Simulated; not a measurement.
# N2Ti2I2, r2SCAN: a self-consistent calculation at fixed positions

Program: an electronic-structure code (development build), plane waves with its own PAW datasets. The cell is strained, with displaced atoms. It was generated, and needn't be a real material.

## Input

Lengths are in Å, energies in eV and positions fractional. Keys for the starting density, mixing and convergence are left out.

```yaml
crystal:
  lattice:
    - [3.916194, 0.068522, 0.002606]
    - [0.061115, 3.584097, -0.010118]
    - [0.005922, -0.025778, 8.88384]
  atoms:
    - { symbol: "N", position: [0.999679, 0.020329, 0.975084] }
    - { symbol: "N", position: [0.476671, 0.495018, 0.042181] }
    - { symbol: Ti, position: [0.033031, 0.549682, 0.084396] }
    - { symbol: Ti, position: [0.531177, 0.96265, 0.934589] }
    - { symbol: I, position: [0.033682, 0.01383, 0.309847] }
    - { symbol: I, position: [0.551085, 0.539247, 0.665234] }
kpoints:
  mp_grid: { grid: [5, 5, 2], shift: [0.0, 0.5, 0.0] }
magnetization:
  spin_polarized: false
scf:
  occupations: { method: gaussian, width: 0.019 }
  lower_state_search: "off"
hamiltonian:
  pseudopotentials: { kind: paw }
  xc: r2scan
basis:
  ecutwfc: 500
```

## Result

- Free energy: -20841.6389 eV per cell, -3473.6065 eV per atom (its zero depends on the PAW datasets)
- Energy extrapolated to zero smearing: -20841.6389 eV per cell
- Valence electrons: 68
- k-points at the start of the run: 26
- Spin: not polarised

Electrons near each atom are the smooth valence density's integral over a sphere (radii in Å: N 1.02, Ti 1.40, I 1.40). The spheres may overlap, only waves up to 11 Å⁻¹ are summed, and the values aren't ionic charges.

| Atom | Electrons |
|---|---|
| N 1 | 5.05 |
| N 2 | 5.10 |
| Ti 3 | 11.83 |
| Ti 4 | 11.48 |
| I 5 | 15.21 |
| I 6 | 15.10 |

Long-wave Fourier components of the smooth valence density, as its integral over the cell times exp(-iG·r), in electrons:

| h k l | d, Å | Re | Im |
|---|---|---|---|
| 0 0 1 | 8.884 | 15.3 | -2.75 |
| 0 0 2 | 4.442 | 2.43 | -4.73 |
| 1 0 0 | 3.914 | 0.45 | 0.57 |
| 1 0 1 | 3.584 | -5.92 | -27.1 |
| 0 1 0 | 3.582 | 0.42 | 5.68 |
| 1 0 -1 | 3.580 | 8.20 | 24.0 |
| 0 1 -1 | 3.329 | 4.63 | 13.3 |
| 0 1 1 | 3.316 | -0.72 | -8.95 |
| 0 0 3 | 2.961 | 26.8 | 3.22 |
| 1 0 2 | 2.939 | -1.99 | 6.20 |
| 1 0 -2 | 2.935 | -5.09 | -6.61 |
| 0 1 -2 | 2.796 | -4.17 | -26.5 |
| 0 1 2 | 2.781 | 2.50 | 28.7 |
| 1 1 0 | 2.689 | 10.5 | -4.36 |

This state isn't known to be the ground state.
